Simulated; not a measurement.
# IrHf, r2SCAN +U: a self-consistent calculation at fixed positions

Program: an electronic-structure code (development build), plane waves with its own PAW datasets. The cell is a known structure type with other elements put in, at an estimated volume. It was generated, and needn't be a real material.

## Input

Lengths are in Å, energies in eV and positions fractional. Keys for the starting density, mixing and convergence are left out.

```yaml
crystal:
  lattice:
    - [3.274055, 0.0, 0.0]
    - [0.0, 3.274055, 0.0]
    - [0.0, 0.0, 3.274055]
  atoms:
    - { symbol: Ir, position: [0.5, 0.5, 0.5] }
    - { symbol: Hf, position: [0.0, 0.0, 0.0] }
kpoints:
  mp_grid: { grid: [6, 6, 6], shift: [0.0, 0.0, 0.0] }
magnetization:
  spin_polarized: false
scf:
  occupations: { method: gaussian, width: 0.057 }
  lower_state_search: "off"
hamiltonian:
  pseudopotentials: { kind: paw }
  xc: r2scan
  hubbard:
    projectors: all-electron-ortho-atomic
    sites: [{ species: Ir, l: d, u_eff: 3.5 }]
basis:
  ecutwfc: 500
```

## Result

- Free energy: -27681.0569 eV per cell, -13840.5284 eV per atom (its zero depends on the PAW datasets)
- Energy extrapolated to zero smearing: -27681.0565 eV per cell
- Valence electrons: 43
- k-points at the start of the run: 20
- Spin: not polarised

Electrons near each atom are the smooth valence density's integral over a sphere (radii in Å: Ir 1.40, Hf 1.40). The spheres may overlap, only waves up to 11 Å⁻¹ are summed, and the values aren't ionic charges.

| Atom | Electrons |
|---|---|
| Ir 1 | 16.24 |
| Hf 2 | 23.96 |

Eigenvalues of the Hubbard occupation matrices (for one spin):

- Ir 1 5d: 0.78 0.78 0.85 0.85 0.85

Long-wave Fourier components of the smooth valence density, as its integral over the cell times exp(-iG·r), in electrons:

| h k l | d, Å | Re | Im |
|---|---|---|---|
| 0 0 1 | 3.274 | 7.38 | 0.00 |
| 0 1 0 | 3.274 | 7.38 | 0.00 |
| 1 0 0 | 3.274 | 7.38 | 0.00 |
| 0 1 1 | 2.315 | 21.4 | 0.00 |
| 0 1 -1 | 2.315 | 21.4 | 0.00 |
| 1 0 1 | 2.315 | 21.4 | 0.00 |
| 1 0 -1 | 2.315 | 21.4 | 0.00 |
| 1 1 0 | 2.315 | 21.4 | 0.00 |
| 1 -1 0 | 2.315 | 21.4 | 0.00 |
| 1 1 1 | 1.890 | 6.34 | 0.00 |
| 1 1 -1 | 1.890 | 6.34 | 0.00 |
| 1 -1 1 | 1.890 | 6.34 | 0.00 |
| 1 -1 -1 | 1.890 | 6.34 | 0.00 |
| 0 0 2 | 1.637 | 12.8 | 0.00 |

This state isn't known to be the ground state.
